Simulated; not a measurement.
# AgS6Ta2, a composed functional: a self-consistent calculation at fixed positions

Program: an electronic-structure code (development build), plane waves with its own PAW datasets. The cell is a crystal's, with a point defect. It was generated, and needn't be a real material.

## Input

Lengths are in Å, energies in eV and positions fractional. Keys for the starting density, mixing and convergence are left out.

```yaml
crystal:
  lattice:
    - [3.439724, 0.001193, -0.000328]
    - [1.717378, -7.136935, -0.001283]
    - [0.000753, -0.001233, -7.907014]
  atoms:
    - { symbol: Ag, position: [0.954898, 0.999993, 0.23986] }
    - { symbol: S, position: [0.912274, 0.20784, 0.036994] }
    - { symbol: S, position: [0.086325, 0.753959, 0.497739] }
    - { symbol: S, position: [0.786795, 0.633714, 0.853211] }
    - { symbol: S, position: [0.365938, 0.342297, 0.331081] }
    - { symbol: Ta, position: [0.237296, 0.462497, 0.993396] }
    - { symbol: Ta, position: [0.777024, 0.540972, 0.519099] }
    - { symbol: S, position: [0.679388, 0.639724, 0.231387] }
    - { symbol: S, position: [0.360318, 0.353143, 0.698543] }
kpoints:
  mp_grid: { grid: [5, 3, 3], shift: [0.5, 0.0, 0.0] }
magnetization:
  spin_polarized: false
scf:
  occupations: { method: fermi_dirac }
  lower_state_search: "off"
hamiltonian:
  pseudopotentials: { kind: paw }
  xc: { exchange: r2scan, correlation: pbesol }
basis:
  ecutwfc: 500
```

## Result

- Free energy: -32980.6756 eV per cell, -3664.5195 eV per atom (its zero depends on the PAW datasets)
- Energy extrapolated to zero smearing: -32980.6054 eV per cell
- Valence electrons: 81
- k-points at the start of the run: 23
- Spin: not polarised

Electrons near each atom are the smooth valence density's integral over a sphere (radii in Å: Ag 1.40, S 1.32, Ta 1.40). The spheres may overlap, only waves up to 11 Å⁻¹ are summed, and the values aren't ionic charges.

| Atom | Electrons |
|---|---|
| Ag 1 | 18.06 |
| S 2 | 5.58 |
| S 3 | 5.75 |
| S 4 | 5.75 |
| S 5 | 5.31 |
| Ta 6 | 11.38 |
| Ta 7 | 11.46 |
| S 8 | 5.41 |
| S 9 | 5.46 |

Long-wave Fourier components of the smooth valence density, as its integral over the cell times exp(-iG·r), in electrons:

| h k l | d, Å | Re | Im |
|---|---|---|---|
| 0 0 1 | 7.907 | 0.61 | -17.7 |
| 0 1 0 | 7.138 | -15.5 | -0.28 |
| 0 1 1 | 5.299 | 1.72 | -26.4 |
| 0 1 -1 | 5.297 | 2.17 | 9.84 |
| 0 0 2 | 3.954 | -0.66 | -1.09 |
| 0 2 0 | 3.569 | 18.2 | -2.24 |
| 0 1 2 | 3.459 | -24.0 | -2.03 |
| 0 1 -2 | 3.458 | -20.3 | 4.01 |
| 1 0 0 | 3.345 | 15.7 | 4.86 |
| 1 1 0 | 3.344 | 5.99 | 6.31 |
| 0 2 1 | 3.253 | 1.14 | -10.2 |
| 0 2 -1 | 3.252 | 3.01 | 11.8 |
| 1 0 1 | 3.080 | 5.83 | -17.7 |
| 1 0 -1 | 3.080 | -2.16 | 4.57 |

This state isn't known to be the ground state.
